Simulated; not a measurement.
# Ge4Ca2Be4, LDA with spin-orbit coupling: a self-consistent calculation at fixed positions

Program: an electronic-structure code (development build), plane waves with its own PAW datasets. The cell is a crystal's, with a point defect. It was generated, and needn't be a real material.

## Input

Lengths are in Å, energies in eV and positions fractional. Keys for the starting density, mixing and convergence are left out.

```yaml
crystal:
  lattice:
    - [3.87985, -0.043716, 0.023753]
    - [-0.043716, 3.840029, 0.053506]
    - [0.058614, 0.132035, 10.04733]
  atoms:
    - { symbol: Ge, position: [0.242841, 0.244162, 0.385238] }
    - { symbol: Ge, position: [0.794236, 0.747058, 0.644563] }
    - { symbol: Ca, position: [0.263588, 0.270054, 0.759912] }
    - { symbol: Ge, position: [0.736816, 0.73305, 0.252741] }
    - { symbol: Be, position: [0.255886, 0.267135, 0.117568] }
    - { symbol: Be, position: [0.716852, 0.796338, 0.879675] }
    - { symbol: Ge, position: [0.718304, 0.295029, 0.003905] }
    - { symbol: Ca, position: [0.298718, 0.746544, 0.007959] }
    - { symbol: Be, position: [0.763903, 0.288192, 0.514862] }
    - { symbol: Be, position: [0.241918, 0.752472, 0.494323] }
kpoints:
  mp_grid: { grid: [5, 5, 2], shift: [0.0, 0.0, 0.5] }
magnetization:
  noncollinear: true
  spin_orbit: true
scf:
  occupations: { method: fermi_dirac, width: 0.0609 }
hamiltonian:
  pseudopotentials: { kind: paw_fr }
  xc: lda
basis:
  ecutwfc: 420
```

## Result

- Free energy: -20757.2761 eV per cell, -2075.7276 eV per atom (its zero depends on the PAW datasets)
- Energy extrapolated to zero smearing: -20757.2506 eV per cell
- Valence electrons: 84
- k-points at the start of the run: 25
- Spin: spinor wavefunctions, with every site's spin moment under 0.01 μB

Electrons near each atom are the smooth valence density's integral over a sphere (radii in Å: Ge 1.40, Ca 1.40, Be 1.31). The spheres may overlap, only waves up to 11 Å⁻¹ are summed, and the values aren't ionic charges.

| Atom | Electrons |
|---|---|
| Ge 1 | 13.16 |
| Ge 2 | 13.25 |
| Ca 3 | 8.65 |
| Ge 4 | 12.61 |
| Be 5 | 2.21 |
| Be 6 | 2.34 |
| Ge 7 | 13.56 |
| Ca 8 | 9.39 |
| Be 9 | 1.97 |
| Be 10 | 2.01 |

Long-wave Fourier components of the smooth valence density, as its integral over the cell times exp(-iG·r), in electrons:

| h k l | d, Å | Re | Im |
|---|---|---|---|
| 0 0 1 | 10.044 | 3.86 | -3.02 |
| 0 0 2 | 5.022 | 1.59 | 0.12 |
| 1 0 0 | 3.879 | -2.40 | 8.03 |
| 0 1 0 | 3.838 | -5.05 | 0.55 |
| 1 0 1 | 3.634 | -6.22 | 7.74 |
| 0 1 1 | 3.618 | -2.57 | -2.71 |
| 1 0 -1 | 3.603 | -7.09 | 3.04 |
| 0 1 -1 | 3.553 | -3.47 | -3.11 |
| 0 0 3 | 3.348 | 28.8 | -1.82 |
| 0 1 2 | 3.091 | 17.2 | -10.6 |
| 1 0 2 | 3.088 | 15.2 | -5.65 |
| 1 0 -2 | 3.051 | -21.0 | -1.28 |
| 0 1 -2 | 3.010 | -19.3 | -12.3 |
| 1 -1 0 | 2.760 | 19.2 | -5.10 |

This state isn't known to be the ground state.
